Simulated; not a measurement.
# F2, HSE06: a self-consistent calculation at fixed positions

Program: an electronic-structure code (development build), plane waves with its own PAW datasets. The system is an isolated atom, molecule or cluster in a periodic box.

## Input

Lengths are in Å, energies in eV and positions fractional. Keys for the starting density, mixing and convergence are left out.

```yaml
crystal:
  lattice:
    - [8.916333, 0.0, 0.0]
    - [0.0, 8.916333, 0.0]
    - [0.0, 0.0, 8.916333]
  atoms:
    - { symbol: F, position: [0.5, 0.5, 0.43924212], spin: 1.0 }
    - { symbol: F, position: [0.5, 0.5, 0.56075788], spin: 1.0 }
kpoints:
  mp_grid: { grid: [1, 1, 1], shift: [0, 0, 0] }
magnetization:
  spin_polarized: true
scf:
  occupations: { method: fermi_dirac }
hamiltonian:
  pseudopotentials: { kind: paw }
  xc: hse06
basis:
  ecutwfc: 420
```

## Result

- Free energy: -1607.0547 eV per cell, -803.5274 eV per atom (its zero depends on the PAW datasets)
- Valence electrons: 14
- k-points at the start of the run: 1
- Spin: collinear, with every site's spin moment under 0.01 μB

Electrons near each atom are the smooth valence density's integral over a sphere (radii in Å: F 0.96). The spheres may overlap, only waves up to 11 Å⁻¹ are summed, and the values aren't ionic charges.

| Atom | Electrons |
|---|---|
| F 1 | 7.77 |
| F 2 | 7.77 |

Long-wave Fourier components of the smooth valence density, as its integral over the cell times exp(-iG·r), in electrons:

| h k l | d, Å | Re | Im |
|---|---|---|---|
| 0 0 1 | 8.916 | -12.5 | 0.00 |
| 0 1 0 | 8.916 | -13.5 | 0.00 |
| 1 0 0 | 8.916 | -13.5 | 0.00 |
| 0 1 1 | 6.305 | 12.1 | 0.00 |
| 0 1 -1 | 6.305 | 12.1 | 0.00 |
| 1 0 1 | 6.305 | 12.1 | 0.00 |
| 1 0 -1 | 6.305 | 12.1 | 0.00 |
| 1 1 0 | 6.305 | 13.1 | 0.00 |
| 1 -1 0 | 6.305 | 13.1 | 0.00 |
| 1 1 1 | 5.148 | -11.7 | 0.00 |
| 1 1 -1 | 5.148 | -11.7 | 0.00 |
| 1 -1 1 | 5.148 | -11.7 | 0.00 |
| 1 -1 -1 | 5.148 | -11.7 | 0.00 |
| 0 0 2 | 4.458 | 8.76 | 0.00 |

This state isn't known to be the ground state.
